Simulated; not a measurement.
# S8Bi4Mn2Ge2, r2SCAN: a self-consistent calculation at fixed positions

Program: an electronic-structure code (development build), plane waves with its own PAW datasets. The cell is a known structure type with other elements put in, then strained and with its atoms displaced. It was generated, and needn't be a real material.

## Input

Lengths are in Å, energies in eV and positions fractional. Keys for the starting density, mixing and convergence are left out.

```yaml
crystal:
  lattice:
    - [7.779022, -0.001952, -0.098521]
    - [-0.001663, 6.701296, -0.004895]
    - [-0.08068, -0.004704, 6.408275]
  atoms:
    - { symbol: S, position: [0.270389, 0.344598, 0.38588] }
    - { symbol: S, position: [0.296659, 0.638964, 0.869122] }
    - { symbol: S, position: [0.757395, 0.328822, 0.3465] }
    - { symbol: S, position: [0.712314, 0.668341, 0.871007] }
    - { symbol: S, position: [0.000272, 0.172945, 0.815704] }
    - { symbol: S, position: [0.536865, 0.843609, 0.301996] }
    - { symbol: Bi, position: [0.252715, 0.340783, 0.977481] }
    - { symbol: Bi, position: [0.285792, 0.658327, 0.542805] }
    - { symbol: Bi, position: [0.723443, 0.329126, 0.020284] }
    - { symbol: Bi, position: [0.764969, 0.668391, 0.493163] }
    - { symbol: S, position: [0.961171, 0.812136, 0.39909] }
    - { symbol: S, position: [0.518248, 0.165352, 0.937767] }
    - { symbol: Mn, position: [0.00195, 0.86554, 0.022967] }
    - { symbol: Mn, position: [0.49966, 0.168872, 0.485843] }
    - { symbol: Ge, position: [0.997017, 0.128466, 0.501068] }
    - { symbol: Ge, position: [0.5104, 0.828833, 0.009768] }
kpoints:
  mp_grid: { grid: [3, 3, 3], shift: [0.5, 0.5, 0.5] }
magnetization:
  spin_polarized: false
scf:
  occupations: { method: fermi_dirac, width: 0.0185 }
  lower_state_search: "off"
hamiltonian:
  pseudopotentials: { kind: paw }
  xc: r2scan
basis:
  ecutwfc: 500
```

## Result

- Free energy: -73274.9488 eV per cell, -4579.6843 eV per atom (its zero depends on the PAW datasets)
- Energy extrapolated to zero smearing: -73274.9459 eV per cell
- Valence electrons: 166
- k-points at the start of the run: 14
- Spin: not polarised

Electrons near each atom are the smooth valence density's integral over a sphere (radii in Å: S 1.32, Bi 1.40, Mn 1.40, Ge 1.40). The spheres may overlap, only waves up to 11 Å⁻¹ are summed, and the values aren't ionic charges.

| Atom | Electrons |
|---|---|
| S 1 | 5.60 |
| S 2 | 6.18 |
| S 3 | 5.90 |
| S 4 | 5.70 |
| S 5 | 5.72 |
| S 6 | 5.96 |
| Bi 7 | 13.28 |
| Bi 8 | 13.35 |
| Bi 9 | 13.79 |
| Bi 10 | 13.68 |
| S 11 | 6.31 |
| S 12 | 6.14 |
| Mn 13 | 14.04 |
| Mn 14 | 14.32 |
| Ge 15 | 13.33 |
| Ge 16 | 14.03 |

Long-wave Fourier components of the smooth valence density, as its integral over the cell times exp(-iG·r), in electrons:

| h k l | d, Å | Re | Im |
|---|---|---|---|
| 1 0 0 | 7.777 | -7.35 | 4.19 |
| 0 1 0 | 6.701 | 3.06 | -0.20 |
| 0 0 1 | 6.407 | 1.25 | -2.28 |
| 1 -1 0 | 5.078 | 9.81 | 2.76 |
| 1 1 0 | 5.075 | 5.05 | 5.03 |
| 1 0 -1 | 5.007 | -13.0 | -2.12 |
| 1 0 1 | 4.885 | 4.25 | 2.00 |
| 0 1 -1 | 4.634 | 1.09 | 6.39 |
| 0 1 1 | 4.628 | -0.73 | -2.53 |
| 1 1 -1 | 4.013 | -0.05 | -5.45 |
| 1 -1 -1 | 4.010 | 5.82 | -0.02 |
| 1 -1 1 | 3.950 | -9.25 | 4.29 |
| 1 1 1 | 3.945 | 3.56 | 1.41 |
| 2 0 0 | 3.889 | 7.90 | 2.80 |

This state isn't known to be the ground state.
